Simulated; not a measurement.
# F6NaBiCs2, PBE: a self-consistent calculation at fixed positions

Program: an electronic-structure code (development build), plane waves with its own PAW datasets. The cell is strained, with displaced atoms. It was generated, and needn't be a real material.

## Input

Lengths are in Å, energies in eV and positions fractional. Keys for the starting density, mixing and convergence are left out.

```yaml
crystal:
  lattice:
    - [0.003711, 4.79538, 4.778603]
    - [4.718978, 0.053026, 4.729288]
    - [4.744915, 4.772003, 0.027088]
  atoms:
    - { symbol: F, position: [0.754974, 0.229193, 0.227376] }
    - { symbol: F, position: [0.230831, 0.762864, 0.235144] }
    - { symbol: F, position: [0.220373, 0.790447, 0.75794] }
    - { symbol: F, position: [0.761034, 0.232432, 0.760919] }
    - { symbol: F, position: [0.216843, 0.306906, 0.747303] }
    - { symbol: F, position: [0.74964, 0.77118, 0.232634] }
    - { symbol: Na, position: [0.50038, 0.513381, 0.513022] }
    - { symbol: Bi, position: [0.993516, 0.001864, 0.021806] }
    - { symbol: Cs, position: [0.250451, 0.232959, 0.2619] }
    - { symbol: Cs, position: [0.739518, 0.758436, 0.771483] }
kpoints:
  mp_grid: { grid: [3, 4, 4], shift: [0.0, 0.5, 0.5] }
magnetization:
  spin_polarized: false
scf:
  occupations: { method: fermi_dirac }
  lower_state_search: "off"
hamiltonian:
  pseudopotentials: { kind: paw }
  xc: pbe
basis:
  ecutwfc: 420
```

## Result

- Free energy: -30084.0841 eV per cell, -3008.4084 eV per atom (its zero depends on the PAW datasets)
- Energy extrapolated to zero smearing: -30084.0841 eV per cell
- Valence electrons: 84
- k-points at the start of the run: 24
- Spin: not polarised

Electrons near each atom are the smooth valence density's integral over a sphere (radii in Å: F 0.96, Na 1.40, Bi 1.40, Cs 1.40). The spheres may overlap, only waves up to 11 Å⁻¹ are summed, and the values aren't ionic charges.

| Atom | Electrons |
|---|---|
| F 1 | 6.73 |
| F 2 | 6.70 |
| F 3 | 6.68 |
| F 4 | 6.67 |
| F 5 | 6.65 |
| F 6 | 6.68 |
| Na 7 | 8.22 |
| Bi 8 | 12.74 |
| Cs 9 | 6.68 |
| Cs 10 | 6.69 |

Long-wave Fourier components of the smooth valence density, as its integral over the cell times exp(-iG·r), in electrons:

| h k l | d, Å | Re | Im |
|---|---|---|---|
| 1 1 1 | 5.508 | 5.62 | 0.41 |
| 1 0 0 | 5.503 | 7.46 | 0.69 |
| 0 0 1 | 5.467 | 7.05 | -0.68 |
| 0 1 0 | 5.427 | 7.12 | 0.72 |
| 1 0 1 | 4.757 | 20.4 | 2.45 |
| 1 1 0 | 4.740 | 20.5 | 1.56 |
| 0 1 1 | 4.730 | 20.6 | -3.80 |
| 2 1 1 | 3.385 | 11.3 | -1.50 |
| 1 1 2 | 3.365 | 11.4 | -7.06 |
| 1 0 -1 | 3.356 | 11.4 | 2.36 |
| 1 -1 0 | 3.344 | 11.0 | 3.32 |
| 1 2 1 | 3.340 | 12.3 | 1.56 |
| 0 1 -1 | 3.331 | 11.6 | 4.27 |
| 2 1 2 | 2.882 | 0.47 | 0.14 |

This state isn't known to be the ground state.
